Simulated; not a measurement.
# V2O6Ba2, PBE +U: a self-consistent calculation at fixed positions

Program: an electronic-structure code (development build), plane waves with its own PAW datasets. The cell is a known structure type with other elements put in, at an estimated volume. It was generated, and needn't be a real material.

## Input

Lengths are in Å, energies in eV and positions fractional. Keys for the starting density, mixing and convergence are left out.

```yaml
crystal:
  lattice:
    - [0.0, 3.86836173, 3.86836173]
    - [3.86836173, 0.0, 3.86836173]
    - [3.86836173, 3.86836173, 0.0]
  atoms:
    - { symbol: V, position: [0.0, 0.0, 0.0], spin: 1.0 }
    - { symbol: V, position: [0.5, 0.5, 0.5], spin: 1.0 }
    - { symbol: O, position: [0.75, 0.25, 0.25] }
    - { symbol: O, position: [0.25, 0.75, 0.75] }
    - { symbol: O, position: [0.25, 0.75, 0.25] }
    - { symbol: O, position: [0.75, 0.25, 0.75] }
    - { symbol: O, position: [0.25, 0.25, 0.75] }
    - { symbol: O, position: [0.75, 0.75, 0.25] }
    - { symbol: Ba, position: [0.25, 0.25, 0.25] }
    - { symbol: Ba, position: [0.75, 0.75, 0.75] }
kpoints:
  mp_grid: { grid: [4, 4, 4], shift: [0.0, 0.0, 0.0] }
magnetization:
  spin_polarized: true
scf:
  occupations: { method: fermi_dirac }
hamiltonian:
  pseudopotentials: { kind: paw }
  xc: pbe
  hubbard:
    projectors: all-electron-ortho-atomic
    sites: [{ species: V, l: d, u_eff: 6.68 }]
basis:
  ecutwfc: 420
```

## Result

- Free energy: -21127.9782 eV per cell, -2112.7978 eV per atom (its zero depends on the PAW datasets)
- Energy extrapolated to zero smearing: -21127.9780 eV per cell
- Valence electrons: 82
- k-points at the start of the run: 36 (the crystal's symmetry wasn't imposed)
- Spin: collinear
- Total spin moment of the cell: about 2.0 μB

Electrons near each atom are the smooth valence density's integral over a sphere (radii in Å: V 1.40, O 0.95, Ba 1.40). The spheres may overlap, only waves up to 11 Å⁻¹ are summed, and the values aren't ionic charges. The spin moments are the program's own, from other spheres that don't overlap.

| Atom | Electrons | Spin moment, μB |
|---|---|---|
| V 1 | 13.24 | 0.88 |
| V 2 | 13.24 | 0.88 |
| O 3 | 5.78 | -0.04 |
| O 4 | 5.78 | -0.04 |
| O 5 | 5.78 | -0.04 |
| O 6 | 5.78 | -0.04 |
| O 7 | 5.78 | -0.04 |
| O 8 | 5.78 | -0.04 |
| Ba 9 | 7.54 | 0.00 |
| Ba 10 | 7.54 | 0.00 |

Long-wave Fourier components of the smooth valence density, as its integral over the cell times exp(-iG·r), in electrons:

| h k l | d, Å | Re | Im |
|---|---|---|---|
| 0 1 1 | 3.868 | 18.9 | 0.00 |
| 1 0 1 | 3.868 | 18.9 | 0.00 |
| 1 1 0 | 3.868 | 18.9 | 0.00 |
| 1 1 2 | 2.735 | 12.3 | 0.00 |
| 1 2 1 | 2.735 | 12.3 | 0.00 |
| 1 -1 0 | 2.735 | 12.4 | 0.00 |
| 2 1 1 | 2.735 | 12.4 | 0.00 |
| 0 1 -1 | 2.735 | 12.3 | 0.00 |
| 1 0 -1 | 2.735 | 12.4 | 0.00 |
| 0 1 2 | 2.333 | 0.10 | 0.00 |
| 0 2 1 | 2.333 | 0.02 | 0.00 |
| 1 -1 1 | 2.333 | -0.02 | 0.00 |
| 1 -1 -1 | 2.333 | 0.09 | 0.00 |
| 2 0 1 | 2.333 | -0.09 | 0.00 |

This state isn't known to be the ground state.
